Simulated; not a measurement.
# Pr2Rh4, PBE: a self-consistent calculation at fixed positions

Program: an electronic-structure code (development build), plane waves with its own PAW datasets. The cell is a known structure type with other elements put in, then strained and with its atoms displaced. It was generated, and needn't be a real material.

## Input

Lengths are in Å, energies in eV and positions fractional. Keys for the starting density, mixing and convergence are left out.

```yaml
crystal:
  lattice:
    - [-0.023303, 3.764968, 3.771418]
    - [3.777494, -0.020549, 3.768664]
    - [3.766446, 3.751166, -0.009501]
  atoms:
    - { symbol: Pr, position: [0.00217, 0.004294, 0.000552] }
    - { symbol: Pr, position: [0.246946, 0.261203, 0.253908] }
    - { symbol: Rh, position: [0.636333, 0.624166, 0.624079] }
    - { symbol: Rh, position: [0.121669, 0.61906, 0.633777] }
    - { symbol: Rh, position: [0.626593, 0.629171, 0.121457] }
    - { symbol: Rh, position: [0.62355, 0.134418, 0.624564] }
kpoints:
  mp_grid: { grid: [4, 4, 4], shift: [0.5, 0.0, 0.5] }
magnetization:
  spin_polarized: false
scf:
  occupations: { method: fermi_dirac }
  lower_state_search: "off"
hamiltonian:
  pseudopotentials: { kind: paw }
  xc: pbe
basis:
  ecutwfc: 420
```

## Result

- Free energy: -39484.1490 eV per cell, -6580.6915 eV per atom (its zero depends on the PAW datasets)
- Energy extrapolated to zero smearing: -39483.8011 eV per cell
- Valence electrons: 94
- k-points at the start of the run: 32
- Spin: not polarised

Electrons near each atom are the smooth valence density's integral over a sphere (radii in Å: Pr 1.40, Rh 1.40). The spheres may overlap, only waves up to 11 Å⁻¹ are summed, and the values aren't ionic charges.

| Atom | Electrons |
|---|---|
| Pr 1 | 10.56 |
| Pr 2 | 10.56 |
| Rh 3 | 16.40 |
| Rh 4 | 16.40 |
| Rh 5 | 16.40 |
| Rh 6 | 16.39 |

Long-wave Fourier components of the smooth valence density, as its integral over the cell times exp(-iG·r), in electrons:

| h k l | d, Å | Re | Im |
|---|---|---|---|
| 1 0 0 | 4.375 | -9.64 | 11.5 |
| 0 1 0 | 4.371 | -12.1 | 9.79 |
| 0 0 1 | 4.354 | -10.2 | 11.3 |
| 1 1 1 | 4.339 | -10.1 | -11.1 |
| 0 1 1 | 3.784 | 0.71 | 0.47 |
| 1 1 0 | 3.775 | -1.39 | 0.08 |
| 1 0 1 | 3.768 | -0.40 | -0.07 |
| 1 -1 0 | 2.682 | 9.19 | -0.60 |
| 1 0 -1 | 2.677 | 9.19 | -0.95 |
| 0 1 -1 | 2.669 | 9.11 | 1.63 |
| 1 2 1 | 2.668 | 9.13 | 0.55 |
| 2 1 1 | 2.664 | 9.17 | -0.09 |
| 1 1 2 | 2.658 | 9.02 | -1.16 |
| 1 -1 -1 | 2.288 | 13.4 | 15.9 |

This state isn't known to be the ground state.
